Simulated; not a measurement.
# Ga2Cl8Gd2, PBE: a self-consistent calculation at fixed positions

Program: an electronic-structure code (development build), plane waves with its own PAW datasets. The cell is a known structure type with other elements put in, then strained and with its atoms displaced. It was generated, and needn't be a real material.

## Input

Lengths are in Å, energies in eV and positions fractional. Keys for the starting density, mixing and convergence are left out.

```yaml
crystal:
  lattice:
    - [-0.086099, 6.583526, 0.008861]
    - [6.572129, -0.086099, 0.043245]
    - [3.198978, 3.23969, -6.600769]
  atoms:
    - { symbol: Ga, position: [0.376808, 0.132898, 0.753559] }
    - { symbol: Ga, position: [0.614785, 0.875183, 0.252778] }
    - { symbol: Cl, position: [0.883031, 0.675751, 0.075301] }
    - { symbol: Cl, position: [0.17869, 0.030698, 0.576079] }
    - { symbol: Cl, position: [0.541395, 0.259854, 0.075916] }
    - { symbol: Cl, position: [0.734211, 0.366656, 0.59693] }
    - { symbol: Cl, position: [0.125819, 0.330704, 0.912079] }
    - { symbol: Cl, position: [0.831684, 0.964891, 0.401028] }
    - { symbol: Cl, position: [0.470588, 0.77233, 0.908338] }
    - { symbol: Cl, position: [0.261137, 0.625083, 0.415716] }
    - { symbol: Gd, position: [0.874862, 0.610712, 0.75195] }
    - { symbol: Gd, position: [0.119272, 0.372298, 0.257888] }
kpoints:
  mp_grid: { grid: [3, 3, 3], shift: [0.5, 0.0, 0.5] }
magnetization:
  spin_polarized: false
scf:
  occupations: { method: fermi_dirac }
  lower_state_search: "off"
hamiltonian:
  pseudopotentials: { kind: paw }
  xc: pbe
basis:
  ecutwfc: 420
```

## Result

- Free energy: -34870.7801 eV per cell, -2905.8983 eV per atom (its zero depends on the PAW datasets)
- Energy extrapolated to zero smearing: -34869.8698 eV per cell
- Valence electrons: 118
- k-points at the start of the run: 14
- Spin: not polarised

Electrons near each atom are the smooth valence density's integral over a sphere (radii in Å: Ga 1.40, Cl 1.28, Gd 1.40). The spheres may overlap, only waves up to 11 Å⁻¹ are summed, and the values aren't ionic charges.

| Atom | Electrons |
|---|---|
| Ga 1 | 11.91 |
| Ga 2 | 11.88 |
| Cl 3 | 6.26 |
| Cl 4 | 6.26 |
| Cl 5 | 6.27 |
| Cl 6 | 6.30 |
| Cl 7 | 6.28 |
| Cl 8 | 6.28 |
| Cl 9 | 6.25 |
| Cl 10 | 6.29 |
| Gd 11 | 15.82 |
| Gd 12 | 15.78 |

Long-wave Fourier components of the smooth valence density, as its integral over the cell times exp(-iG·r), in electrons:

| h k l | d, Å | Re | Im |
|---|---|---|---|
| 0 0 1 | 6.626 | 0.06 | 0.61 |
| 0 1 0 | 5.918 | -7.84 | -1.53 |
| 1 0 0 | 5.902 | 6.37 | -0.03 |
| 1 0 1 | 5.888 | -7.66 | 0.62 |
| 0 1 1 | 5.856 | -5.81 | -1.78 |
| 1 -1 0 | 4.712 | -1.95 | -0.40 |
| 1 1 1 | 4.590 | -1.07 | -0.32 |
| 1 -1 1 | 3.854 | 44.1 | -2.32 |
| 1 -1 -1 | 3.827 | -43.2 | -0.55 |
| 1 1 0 | 3.793 | -42.2 | -1.38 |
| 1 1 2 | 3.753 | 42.3 | -1.63 |
| 0 1 -1 | 3.689 | -6.94 | 1.88 |
| 1 0 -1 | 3.673 | -5.06 | 1.89 |
| 1 0 2 | 3.663 | 6.33 | -0.25 |

This state isn't known to be the ground state.
